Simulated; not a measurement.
# Yb4Cd2Ge4, PBE: a self-consistent calculation at fixed positions

Program: an electronic-structure code (development build), plane waves with its own PAW datasets. The cell is a known structure type with other elements put in, then strained and with its atoms displaced. It was generated, and needn't be a real material.

## Input

Lengths are in Å, energies in eV and positions fractional. Keys for the starting density, mixing and convergence are left out.

```yaml
crystal:
  lattice:
    - [4.312461, -0.036558, 0.029758]
    - [2.225168, -8.199005, 0.03946]
    - [-0.046251, 0.020259, -7.0012]
  atoms:
    - { symbol: Yb, position: [0.318525, 0.398238, 0.479638] }
    - { symbol: Yb, position: [0.689512, 0.607945, 0.950163] }
    - { symbol: Yb, position: [0.481032, 0.035553, 0.798312] }
    - { symbol: Yb, position: [0.513311, 0.958016, 0.301773] }
    - { symbol: Cd, position: [0.118544, 0.80251, 0.607926] }
    - { symbol: Cd, position: [0.869487, 0.225814, 0.097593] }
    - { symbol: Ge, position: [0.040723, 0.862214, 0.005871] }
    - { symbol: Ge, position: [0.924774, 0.127498, 0.515433] }
    - { symbol: Ge, position: [0.320636, 0.361712, 0.011224] }
    - { symbol: Ge, position: [0.667324, 0.655585, 0.529996] }
kpoints:
  mp_grid: { grid: [4, 3, 3], shift: [0.5, 0.5, 0.5] }
magnetization:
  spin_polarized: false
scf:
  occupations: { method: fermi_dirac }
  lower_state_search: "off"
hamiltonian:
  pseudopotentials: { kind: paw }
  xc: pbe
basis:
  ecutwfc: 420
```

## Result

- Free energy: -88872.9927 eV per cell, -8887.2993 eV per atom (its zero depends on the PAW datasets)
- Energy extrapolated to zero smearing: -88872.7047 eV per cell
- Valence electrons: 192
- k-points at the start of the run: 18
- Spin: not polarised

Electrons near each atom are the smooth valence density's integral over a sphere (radii in Å: Yb 1.40, Cd 1.40, Ge 1.40). The spheres may overlap, only waves up to 11 Å⁻¹ are summed, and the values aren't ionic charges.

| Atom | Electrons |
|---|---|
| Yb 1 | 21.94 |
| Yb 2 | 21.98 |
| Yb 3 | 22.07 |
| Yb 4 | 22.03 |
| Cd 5 | 19.00 |
| Cd 6 | 18.93 |
| Ge 7 | 12.95 |
| Ge 8 | 12.98 |
| Ge 9 | 13.06 |
| Ge 10 | 13.09 |

Long-wave Fourier components of the smooth valence density, as the integral over the cell of the density times exp(-iG·r), in electrons:

| h k l | d, Å | Re | Im |
|---|---|---|---|
| 0 1 0 | 8.180 | 18.9 | 2.23 |
| 0 0 1 | 7.001 | -0.37 | 7.37 |
| 0 1 -1 | 5.334 | 14.4 | -5.82 |
| 0 1 1 | 5.304 | -20.7 | -7.21 |
| 1 1 0 | 4.187 | -9.96 | 0.56 |
| 1 0 0 | 4.152 | -20.0 | 2.50 |
| 0 2 0 | 4.090 | 7.19 | 6.46 |
| 1 1 -1 | 3.616 | 1.30 | -15.8 |
| 1 0 -1 | 3.589 | -3.06 | 21.9 |
| 1 1 1 | 3.570 | -5.73 | -16.3 |
| 1 0 1 | 3.553 | 8.57 | 21.2 |
| 0 2 -1 | 3.540 | -22.5 | -9.85 |
| 0 2 1 | 3.523 | 15.9 | -6.86 |
| 0 0 2 | 3.500 | 52.1 | -0.59 |

This state isn't known to be the ground state.
